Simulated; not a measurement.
# Sr2Zn4P4, a composed functional: a self-consistent calculation at fixed positions

Program: an electronic-structure code (development build), plane waves with its own PAW datasets. The cell is a known structure type with other elements put in, at an estimated volume. It was generated, and needn't be a real material.

## Input

Lengths are in Å, energies in eV and positions fractional. Keys for the starting density, mixing and convergence are left out.

```yaml
crystal:
  lattice:
    - [1.93533, 3.35209, 0.0]
    - [-1.93533, 3.35209, 0.0]
    - [0.0, 0.0, 16.838249]
  atoms:
    - { symbol: Sr, position: [0.0, 0.0, 0.5] }
    - { symbol: Sr, position: [0.0, 0.0, 0.0] }
    - { symbol: Zn, position: [0.6667, 0.6666, 0.32753] }
    - { symbol: Zn, position: [0.3334, 0.3333, 0.82753] }
    - { symbol: Zn, position: [0.6667, 0.6666, 0.17247] }
    - { symbol: Zn, position: [0.3333, 0.3333, 0.67247] }
    - { symbol: P, position: [0.3333, 0.3334, 0.39116] }
    - { symbol: P, position: [0.6666, 0.6667, 0.89116] }
    - { symbol: P, position: [0.3333, 0.3334, 0.10884] }
    - { symbol: P, position: [0.6667, 0.6667, 0.60884] }
kpoints:
  mp_grid: { grid: [3, 3, 1], shift: [0, 0, 0] }
magnetization:
  spin_polarized: false
scf:
  occupations: { method: fermi_dirac }
hamiltonian:
  pseudopotentials: { kind: paw }
  xc: { exchange: pbe, correlation: pbe, exx: { coeff: 0.43 } }
basis:
  ecutwfc: 420
```

## Result

The hybrid ran on the mesh above. Its free energy and density were then corrected to a 5×5×1 mesh, by adding the change that a PBE run showed between the two meshes.

- Free energy: -23402.8693 eV per cell, -2340.2869 eV per atom (its zero depends on the PAW datasets)
- Valence electrons: 88
- k-points at the start of the run: 4
- Spin: not polarised

Electrons near each atom are the smooth valence density's integral over a sphere (radii in Å: Sr 1.40, Zn 1.40, P 1.39). The spheres may overlap, only waves up to 11 Å⁻¹ are summed, and the values aren't ionic charges.

| Atom | Electrons |
|---|---|
| Sr 1 | 8.21 |
| Sr 2 | 8.21 |
| Zn 3 | 11.18 |
| Zn 4 | 11.18 |
| Zn 5 | 11.18 |
| Zn 6 | 11.18 |
| P 7 | 4.59 |
| P 8 | 4.59 |
| P 9 | 4.59 |
| P 10 | 4.59 |

Long-wave Fourier components of the smooth valence density, as the integral over the cell of the density times exp(-iG·r), in electrons:

| h k l | d, Å | Re | Im |
|---|---|---|---|
| 0 0 2 | 8.419 | -4.25 | 0.00 |
| 0 0 4 | 4.210 | -13.2 | 0.00 |
| 1 0 0 | 3.352 | -11.9 | 0.00 |
| 1 1 0 | 3.352 | -11.9 | 0.00 |
| 0 1 0 | 3.352 | -11.9 | 0.00 |
| 1 0 1 | 3.288 | 22.2 | 0.00 |
| 1 0 -1 | 3.288 | -22.2 | 0.01 |
| 1 1 1 | 3.288 | -22.2 | 0.00 |
| 1 1 -1 | 3.288 | 22.2 | 0.01 |
| 0 1 1 | 3.288 | 22.2 | 0.01 |
| 0 1 -1 | 3.288 | -22.2 | -0.01 |
| 1 0 2 | 3.114 | 18.5 | -0.01 |
| 1 0 -2 | 3.114 | 18.5 | 0.00 |
| 1 1 2 | 3.114 | 18.5 | 0.01 |

This state isn't known to be the ground state.
